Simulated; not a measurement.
# YSi2Pt2, PBE: a self-consistent calculation at fixed positions

Program: an electronic-structure code (development build), plane waves with its own PAW datasets. The cell is strained, with displaced atoms. It was generated, and needn't be a real material.

## Input

Lengths are in Å, energies in eV and positions fractional. Keys for the starting density, mixing and convergence are left out.

```yaml
crystal:
  lattice:
    - [0.008477, 4.24071, 0.042407]
    - [4.27561, 0.008477, -0.034752]
    - [2.183028, 2.074582, -4.935564]
  atoms:
    - { symbol: "Y", position: [0.997234, 0.999605, 0.006554] }
    - { symbol: Si, position: [0.376201, 0.38275, 0.262068] }
    - { symbol: Si, position: [0.621263, 0.623249, 0.752657] }
    - { symbol: Pt, position: [0.735257, 0.244177, 0.496103] }
    - { symbol: Pt, position: [0.266763, 0.730737, 0.497954] }
kpoints:
  mp_grid: { grid: [5, 5, 4], shift: [0.5, 0.5, 0.5] }
magnetization:
  spin_polarized: false
scf:
  occupations: { method: fermi_dirac }
  lower_state_search: "off"
hamiltonian:
  pseudopotentials: { kind: paw }
  xc: pbe
basis:
  ecutwfc: 420
```

## Result

- Free energy: -30171.2246 eV per cell, -6034.2449 eV per atom (its zero depends on the PAW datasets)
- Energy extrapolated to zero smearing: -30171.1826 eV per cell
- Valence electrons: 55
- k-points at the start of the run: 50
- Spin: not polarised

Electrons near each atom are the smooth valence density's integral over a sphere (radii in Å: Y 1.40, Si 1.40, Pt 1.40). The spheres may overlap, only waves up to 11 Å⁻¹ are summed, and the values aren't ionic charges.

| Atom | Electrons |
|---|---|
| Y 1 | 8.78 |
| Si 2 | 3.88 |
| Si 3 | 3.69 |
| Pt 4 | 17.24 |
| Pt 5 | 17.25 |

Long-wave Fourier components of the smooth valence density, as its integral over the cell times exp(-iG·r), in electrons:

| h k l | d, Å | Re | Im |
|---|---|---|---|
| 0 0 1 | 4.938 | -21.7 | -0.89 |
| 0 1 1 | 3.947 | 5.23 | -0.01 |
| 1 0 0 | 3.925 | 1.40 | 0.12 |
| 0 1 0 | 3.900 | 2.87 | -0.02 |
| 1 0 1 | 3.868 | 6.96 | -0.03 |
| 1 1 1 | 3.017 | -14.4 | -2.27 |
| 1 -1 0 | 3.004 | -14.2 | 2.00 |
| 0 1 2 | 2.629 | 4.82 | -0.54 |
| 1 0 -1 | 2.626 | 7.08 | 0.27 |
| 1 -1 -1 | 2.596 | 22.6 | -1.69 |
| 0 1 -1 | 2.588 | 6.05 | 0.26 |
| 1 1 0 | 2.578 | 22.7 | 1.45 |
| 1 0 2 | 2.575 | 3.10 | -0.43 |
| 1 1 2 | 2.571 | 22.4 | 1.79 |

This state isn't known to be the ground state.
